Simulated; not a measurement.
# Rh6B4Cr2, a composed functional: a self-consistent calculation at fixed positions

Program: an electronic-structure code (development build), plane waves with its own PAW datasets. The cell is disordered. It was generated, and needn't be a real material.

## Input

Lengths are in Å, energies in eV and positions fractional. Keys for the starting density, mixing and convergence are left out.

```yaml
crystal:
  lattice:
    - [5.384944, 0.581716, 0.160917]
    - [-0.140611, 5.189431, -0.655441]
    - [-0.351167, -1.336658, 5.108467]
  atoms:
    - { symbol: Rh, position: [0.198399, 0.425605, 0.098281] }
    - { symbol: Rh, position: [0.093167, 0.065647, 0.460736] }
    - { symbol: Rh, position: [0.469699, 0.757038, 0.416847] }
    - { symbol: Rh, position: [0.297811, 0.666046, 0.798888] }
    - { symbol: Rh, position: [0.856024, 0.767069, 0.055637] }
    - { symbol: Rh, position: [0.805355, 0.283116, 0.207375] }
    - { symbol: B, position: [0.364389, 0.326918, 0.429579] }
    - { symbol: B, position: [0.341647, 0.062006, 0.785709] }
    - { symbol: B, position: [0.466752, 0.088859, 0.110725] }
    - { symbol: B, position: [0.014171, 0.077823, 0.856208] }
    - { symbol: Cr, position: [0.895097, 0.712552, 0.575461] }
    - { symbol: Cr, position: [0.67158, 0.196451, 0.628162] }
kpoints:
  mp_grid: { grid: [4, 4, 4], shift: [0.0, 0.0, 0.5] }
magnetization:
  spin_polarized: false
scf:
  occupations: { method: fermi_dirac }
  lower_state_search: "off"
hamiltonian:
  pseudopotentials: { kind: paw }
  xc:
    exchange: { pbe: { weight: 1.0, kappa: 1.28, mu: 0.1815 } }
    correlation: pbe
basis:
  ecutwfc: 420
```

## Result

- Free energy: -45624.0046 eV per cell, -3802.0004 eV per atom (its zero depends on the PAW datasets)
- Energy extrapolated to zero smearing: -45623.7979 eV per cell
- Valence electrons: 142
- k-points at the start of the run: 32
- Spin: not polarised

Electrons near each atom are the smooth valence density's integral over a sphere (radii in Å: Rh 1.40, B 1.15, Cr 1.40). The spheres may overlap, only waves up to 11 Å⁻¹ are summed, and the values aren't ionic charges.

| Atom | Electrons |
|---|---|
| Rh 1 | 16.96 |
| Rh 2 | 16.90 |
| Rh 3 | 16.73 |
| Rh 4 | 16.64 |
| Rh 5 | 16.43 |
| Rh 6 | 16.80 |
| B 7 | 3.19 |
| B 8 | 3.42 |
| B 9 | 3.03 |
| B 10 | 3.28 |
| Cr 11 | 13.90 |
| Cr 12 | 13.66 |

Long-wave Fourier components of the smooth valence density, as its integral over the cell times exp(-iG·r), in electrons:

| h k l | d, Å | Re | Im |
|---|---|---|---|
| 1 0 0 | 5.399 | 13.2 | 0.43 |
| 0 0 1 | 4.914 | -10.3 | -8.13 |
| 0 1 0 | 4.854 | -1.50 | 9.80 |
| 0 1 -1 | 4.339 | -5.59 | -4.59 |
| 1 1 0 | 3.715 | 10.1 | 5.71 |
| 1 0 -1 | 3.707 | 0.31 | 2.71 |
| 1 0 1 | 3.565 | 14.6 | -10.5 |
| 1 1 -1 | 3.532 | 0.61 | 12.1 |
| 1 -1 0 | 3.513 | -3.32 | 12.2 |
| 1 -1 1 | 3.250 | 6.65 | 0.93 |
| 0 1 1 | 2.954 | -27.8 | 1.50 |
| 2 0 0 | 2.699 | -13.7 | 13.6 |
| 0 1 -2 | 2.611 | 22.9 | 4.42 |
| 1 1 1 | 2.603 | -23.6 | 23.3 |

This state isn't known to be the ground state.
